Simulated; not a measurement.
# O8Zn2Ag4Ge2, a composed functional: a self-consistent calculation at fixed positions

Program: an electronic-structure code (development build), plane waves with its own PAW datasets. The cell is strained, with displaced atoms. It was generated, and needn't be a real material.

## Input

Lengths are in Å, energies in eV and positions fractional. Keys for the starting density, mixing and convergence are left out.

```yaml
crystal:
  lattice:
    - [7.352649, -0.02278, 0.052985]
    - [-0.017932, 5.62429, -0.030832]
    - [0.065259, -0.030306, 5.619471]
  atoms:
    - { symbol: O, position: [0.260314, 0.756224, 0.34102] }
    - { symbol: O, position: [0.76406, 0.191968, 0.833629] }
    - { symbol: Zn, position: [0.021474, 0.178854, 0.011896] }
    - { symbol: Zn, position: [0.512793, 0.798899, 0.510199] }
    - { symbol: O, position: [0.738162, 0.6272, 0.4411] }
    - { symbol: O, position: [0.239281, 0.344433, 0.92616] }
    - { symbol: O, position: [0.536314, 0.091387, 0.399662] }
    - { symbol: O, position: [0.031745, 0.874819, 0.879396] }
    - { symbol: Ag, position: [0.751833, 0.706124, 0.001362] }
    - { symbol: Ag, position: [0.245789, 0.314029, 0.511537] }
    - { symbol: Ge, position: [0.273325, 0.674882, 0.998265] }
    - { symbol: Ge, position: [0.756203, 0.338089, 0.518807] }
    - { symbol: O, position: [0.929451, 0.182541, 0.322052] }
    - { symbol: O, position: [0.430954, 0.8489, 0.844783] }
    - { symbol: Ag, position: [0.506748, 0.188851, 0.024652] }
    - { symbol: Ag, position: [0.005878, 0.797058, 0.498846] }
kpoints:
  mp_grid: { grid: [3, 3, 3], shift: [0.5, 0.5, 0.5] }
magnetization:
  spin_polarized: false
scf:
  occupations: { method: fermi_dirac }
  lower_state_search: "off"
hamiltonian:
  pseudopotentials: { kind: paw }
  xc: { exchange: r2scan, correlation: pbesol }
basis:
  ecutwfc: 500
```

## Result

- Free energy: -50279.2811 eV per cell, -3142.4551 eV per atom (its zero depends on the PAW datasets)
- Energy extrapolated to zero smearing: -50279.2715 eV per cell
- Valence electrons: 176
- k-points at the start of the run: 14
- Spin: not polarised

Electrons near each atom are the smooth valence density's integral over a sphere (radii in Å: O 0.95, Zn 1.40, Ag 1.40, Ge 1.40). The spheres may overlap, only waves up to 11 Å⁻¹ are summed, and the values aren't ionic charges.

| Atom | Electrons |
|---|---|
| O 1 | 5.63 |
| O 2 | 5.60 |
| Zn 3 | 12.04 |
| Zn 4 | 12.01 |
| O 5 | 5.81 |
| O 6 | 5.69 |
| O 7 | 5.67 |
| O 8 | 5.63 |
| Ag 9 | 17.79 |
| Ag 10 | 17.81 |
| Ge 11 | 13.56 |
| Ge 12 | 13.76 |
| O 13 | 5.70 |
| O 14 | 5.76 |
| Ag 15 | 18.11 |
| Ag 16 | 18.15 |

Long-wave Fourier components of the smooth valence density, as the integral over the cell of the density times exp(-iG·r), in electrons:

| h k l | d, Å | Re | Im |
|---|---|---|---|
| 1 0 0 | 7.351 | -0.61 | -0.17 |
| 0 1 0 | 5.624 | 5.55 | 2.22 |
| 0 0 1 | 5.619 | -0.31 | 0.52 |
| 1 0 1 | 4.505 | -8.79 | 0.07 |
| 1 -1 0 | 4.480 | 2.05 | -4.31 |
| 1 1 0 | 4.454 | -4.15 | 7.60 |
| 1 0 -1 | 4.424 | -9.88 | -0.58 |
| 0 1 -1 | 3.997 | 7.67 | -1.73 |
| 0 1 1 | 3.954 | 4.96 | -2.02 |
| 2 0 0 | 3.676 | -6.68 | 0.86 |
| 1 -1 1 | 3.538 | 0.77 | 6.87 |
| 1 1 1 | 3.495 | -0.03 | 4.55 |
| 1 1 -1 | 3.485 | 0.75 | 3.54 |
| 1 -1 -1 | 3.469 | 4.63 | 3.08 |

This state isn't known to be the ground state.
